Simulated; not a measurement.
# Y6Se6, LDA: a self-consistent calculation at fixed positions

Program: an electronic-structure code (development build), plane waves with its own PAW datasets. The cell is a slab in vacuum. It was generated, and needn't be a real material.

## Input

Lengths are in Å, energies in eV and positions fractional. Keys for the starting density, mixing and convergence are left out.

```yaml
crystal:
  lattice:
    - [3.909085, 0.0, 0.0]
    - [1.936225, 3.414764, 0.0]
    - [0.0, 0.0, 30.159306]
  atoms:
    - { symbol: "Y", position: [0.792352, 0.73446, 0.074235] }
    - { symbol: "Y", position: [0.041266, 0.117252, 0.193982] }
    - { symbol: "Y", position: [0.391196, 0.463689, 0.300596] }
    - { symbol: "Y", position: [0.766434, 0.777899, 0.397695] }
    - { symbol: "Y", position: [0.148986, 0.121725, 0.499507] }
    - { symbol: "Y", position: [0.471208, 0.373931, 0.620999] }
    - { symbol: Se, position: [0.182927, 0.013005, 0.035955] }
    - { symbol: Se, position: [0.368403, 0.471075, 0.127293] }
    - { symbol: Se, position: [0.749706, 0.755872, 0.239916] }
    - { symbol: Se, position: [0.117222, 0.026843, 0.354864] }
    - { symbol: Se, position: [0.391571, 0.436624, 0.45379] }
    - { symbol: Se, position: [0.836132, 0.726068, 0.564517] }
kpoints:
  mp_grid: { grid: [5, 5, 1], shift: [0.5, 0.0, 0.0] }
magnetization:
  spin_polarized: false
scf:
  occupations: { method: methfessel_paxton, width: 0.0404 }
  lower_state_search: "off"
hamiltonian:
  pseudopotentials: { kind: paw }
  xc: lda
basis:
  ecutwfc: 420
```

## Result

- Free energy: -54789.5574 eV per cell, -4565.7965 eV per atom (its zero depends on the PAW datasets)
- Energy extrapolated to zero smearing: -54789.5570 eV per cell
- Valence electrons: 162
- k-points at the start of the run: 13
- Spin: not polarised

Electrons near each atom are the smooth valence density's integral over a sphere (radii in Å: Y 1.40, Se 1.40). The spheres may overlap, only waves up to 11 Å⁻¹ are summed, and the values aren't ionic charges.

| Atom | Electrons |
|---|---|
| Y 1 | 9.30 |
| Y 2 | 9.06 |
| Y 3 | 9.07 |
| Y 4 | 9.29 |
| Y 5 | 9.17 |
| Y 6 | 8.81 |
| Se 7 | 15.36 |
| Se 8 | 15.24 |
| Se 9 | 15.36 |
| Se 10 | 15.54 |
| Se 11 | 15.49 |
| Se 12 | 15.19 |

Long-wave Fourier components of the smooth valence density, as its integral over the cell times exp(-iG·r), in electrons:

| h k l | d, Å | Re | Im |
|---|---|---|---|
| 0 0 1 | 30.159 | -29.4 | -66.3 |
| 0 0 2 | 15.080 | 22.0 | -21.5 |
| 0 0 3 | 10.053 | -2.15 | -9.39 |
| 0 0 4 | 7.540 | -5.42 | -20.1 |
| 0 0 5 | 6.032 | 8.79 | -12.4 |
| 0 0 6 | 5.027 | -12.1 | -9.45 |
| 0 0 7 | 4.309 | -6.38 | -10.4 |
| 0 0 8 | 3.770 | 4.67 | 11.1 |
| 0 1 0 | 3.415 | -1.05 | 12.0 |
| 1 0 0 | 3.401 | 3.70 | -12.5 |
| 0 1 1 | 3.393 | 15.6 | -3.28 |
| 0 1 -1 | 3.393 | 2.34 | 3.32 |
| 1 1 0 | 3.385 | -1.87 | 6.05 |
| 1 0 1 | 3.379 | -5.46 | -9.73 |

This state isn't known to be the ground state.
